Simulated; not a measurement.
# Cu2LuSi2, r2SCAN0: a self-consistent calculation at fixed positions

Program: an electronic-structure code (development build), plane waves with its own PAW datasets. The cell is a known structure type with other elements put in, at an estimated volume. It was generated, and needn't be a real material.

## Input

Lengths are in Å, energies in eV and positions fractional. Keys for the starting density, mixing and convergence are left out.

```yaml
crystal:
  lattice:
    - [0.0, 3.881011, 0.0]
    - [3.881011, 0.0, 0.0]
    - [1.940506, 1.940506, -5.021223]
  atoms:
    - { symbol: Cu, position: [0.3823, 0.3823, 0.2354], spin: 1.0 }
    - { symbol: Cu, position: [0.6177, 0.6177, 0.7646], spin: 1.0 }
    - { symbol: Lu, position: [0.0, 0.0, 0.0], spin: 0.0 }
    - { symbol: Si, position: [0.75, 0.25, 0.5], spin: 0.0 }
    - { symbol: Si, position: [0.25, 0.75, 0.5], spin: 0.0 }
kpoints:
  mp_grid: { grid: [3, 3, 2], shift: [0, 0, 0] }
magnetization:
  spin_polarized: true
scf:
  occupations: { method: gaussian, width: 0.0599 }
hamiltonian:
  pseudopotentials: { kind: paw }
  xc: r2scan0
basis:
  ecutwfc: 500
```

## Result

The hybrid ran on the mesh above. Its free energy and density were then corrected to a 5×5×4 mesh, by adding the change that an r2SCAN run showed between the two meshes.

- Free energy: -29276.5519 eV per cell, -5855.3104 eV per atom (its zero depends on the PAW datasets)
- Valence electrons: 71
- k-points at the start of the run: 8
- Spin: collinear
- Total spin moment of the cell: about 0.0 μB

Electrons near each atom are the smooth valence density's integral over a sphere (radii in Å: Cu 1.40, Lu 1.40, Si 1.40). The spheres may overlap, only waves up to 11 Å⁻¹ are summed, and the values aren't ionic charges. The spin moments are the program's own, from other spheres that don't overlap.

| Atom | Electrons | Spin moment, μB |
|---|---|---|
| Cu 1 | 19.16 | 0.01 |
| Cu 2 | 19.16 | 0.01 |
| Lu 3 | 22.77 | 0.00 |
| Si 4 | 3.57 | 0.02 |
| Si 5 | 3.57 | 0.02 |

Long-wave Fourier components of the smooth valence density, as its integral over the cell times exp(-iG·r), in electrons:

| h k l | d, Å | Re | Im |
|---|---|---|---|
| 0 0 1 | 5.021 | 19.5 | 0.00 |
| 0 1 0 | 3.620 | -4.43 | 0.00 |
| 0 1 1 | 3.620 | -4.44 | 0.00 |
| 1 0 0 | 3.620 | -4.43 | 0.00 |
| 1 0 1 | 3.620 | -4.44 | 0.00 |
| 1 1 1 | 2.744 | 42.6 | 0.00 |
| 1 -1 0 | 2.744 | 42.6 | 0.00 |
| 0 1 2 | 2.535 | 31.6 | 0.00 |
| 0 1 -1 | 2.535 | 31.6 | 0.00 |
| 1 0 2 | 2.535 | 31.6 | 0.00 |
| 1 0 -1 | 2.535 | 31.6 | 0.00 |
| 0 0 2 | 2.511 | -9.95 | 0.00 |
| 1 1 2 | 2.408 | 18.0 | 0.00 |
| 1 -1 1 | 2.408 | 17.9 | 0.00 |

This state isn't known to be the ground state.
